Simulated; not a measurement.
# O6Ti2Co2, PBE +U: a self-consistent calculation at fixed positions

Program: an electronic-structure code (development build), plane waves with its own PAW datasets. The cell matches entry 1535275 of the Crystallography Open Database, at 0.977 times its volume per atom.

## Input

Lengths are in Å, energies in eV and positions fractional. Keys for the starting density, mixing and convergence are left out.

```yaml
crystal:
  lattice:
    - [5.4429312, 0.0, 0.0]
    - [3.13515218, 4.44930357, 0.0]
    - [3.13515218, 1.62615259, 4.14148925]
  atoms:
    - { symbol: O, position: [0.49, 0.87, 0.28], spin: 0.0 }
    - { symbol: O, position: [0.28, 0.49, 0.87], spin: 0.0 }
    - { symbol: O, position: [0.87, 0.28, 0.49], spin: 0.0 }
    - { symbol: O, position: [0.51, 0.13, 0.72], spin: 0.0 }
    - { symbol: O, position: [0.72, 0.51, 0.13], spin: 0.0 }
    - { symbol: O, position: [0.13, 0.72, 0.51], spin: 0.0 }
    - { symbol: Ti, position: [0.151, 0.151, 0.151], spin: 1.0 }
    - { symbol: Ti, position: [0.849, 0.849, 0.849], spin: -1.0 }
    - { symbol: Co, position: [0.35, 0.35, 0.35], spin: 3.0 }
    - { symbol: Co, position: [0.65, 0.65, 0.65], spin: -3.0 }
kpoints:
  mp_grid: { grid: [4, 4, 4], shift: [0.0, 0.0, 0.0] }
magnetization:
  spin_polarized: true
scf:
  occupations: { method: fermi_dirac }
hamiltonian:
  pseudopotentials: { kind: paw }
  xc: pbe
  hubbard:
    projectors: all-electron-ortho-atomic
    sites:
      - { species: Co, l: d, u_eff: 5.41 }
      - { species: Ti, l: d, u_eff: 4.13 }
basis:
  ecutwfc: 420
```

## Result

- Free energy: -18640.5982 eV per cell, -1864.0598 eV per atom (its zero depends on the PAW datasets)
- Energy extrapolated to zero smearing: -18640.5977 eV per cell
- Valence electrons: 94
- k-points at the start of the run: 36 (the crystal's symmetry wasn't imposed)
- Spin: collinear
- Total spin moment of the cell: about 0.0 μB

Electrons near each atom are the smooth valence density's integral over a sphere (radii in Å: O 0.95, Ti 1.40, Co 1.39). The spheres may overlap, only waves up to 11 Å⁻¹ are summed, and the values aren't ionic charges. The spin moments are the program's own, from other spheres that don't overlap.

| Atom | Electrons | Spin moment, μB |
|---|---|---|
| O 1 | 5.82 | -0.01 |
| O 2 | 5.82 | -0.01 |
| O 3 | 5.82 | 0.00 |
| O 4 | 5.82 | 0.01 |
| O 5 | 5.82 | 0.01 |
| O 6 | 5.82 | 0.00 |
| Ti 7 | 12.74 | -0.01 |
| Ti 8 | 12.74 | 0.01 |
| Co 9 | 16.21 | 2.54 |
| Co 10 | 16.21 | -2.54 |

Long-wave Fourier components of the smooth valence density, as its integral over the cell times exp(-iG·r), in electrons:

| h k l | d, Å | Re | Im |
|---|---|---|---|
| 1 1 1 | 4.610 | -10.6 | 0.00 |
| 1 0 0 | 4.141 | -11.6 | 0.00 |
| 0 0 1 | 4.141 | -11.6 | 0.00 |
| 0 1 0 | 4.141 | -11.6 | 0.00 |
| 0 1 1 | 3.676 | -13.1 | 0.00 |
| 1 1 0 | 3.676 | -13.1 | 0.00 |
| 1 0 1 | 3.676 | -13.1 | 0.00 |
| 2 1 1 | 2.704 | -24.7 | 0.00 |
| 1 1 2 | 2.704 | -24.8 | 0.00 |
| 1 2 1 | 2.704 | -24.7 | 0.00 |
| 1 0 -1 | 2.506 | 24.4 | 0.00 |
| 1 -1 0 | 2.506 | 24.3 | 0.00 |
| 0 1 -1 | 2.506 | 24.4 | 0.00 |
| 1 2 2 | 2.333 | 3.43 | 0.00 |

This state isn't known to be the ground state.
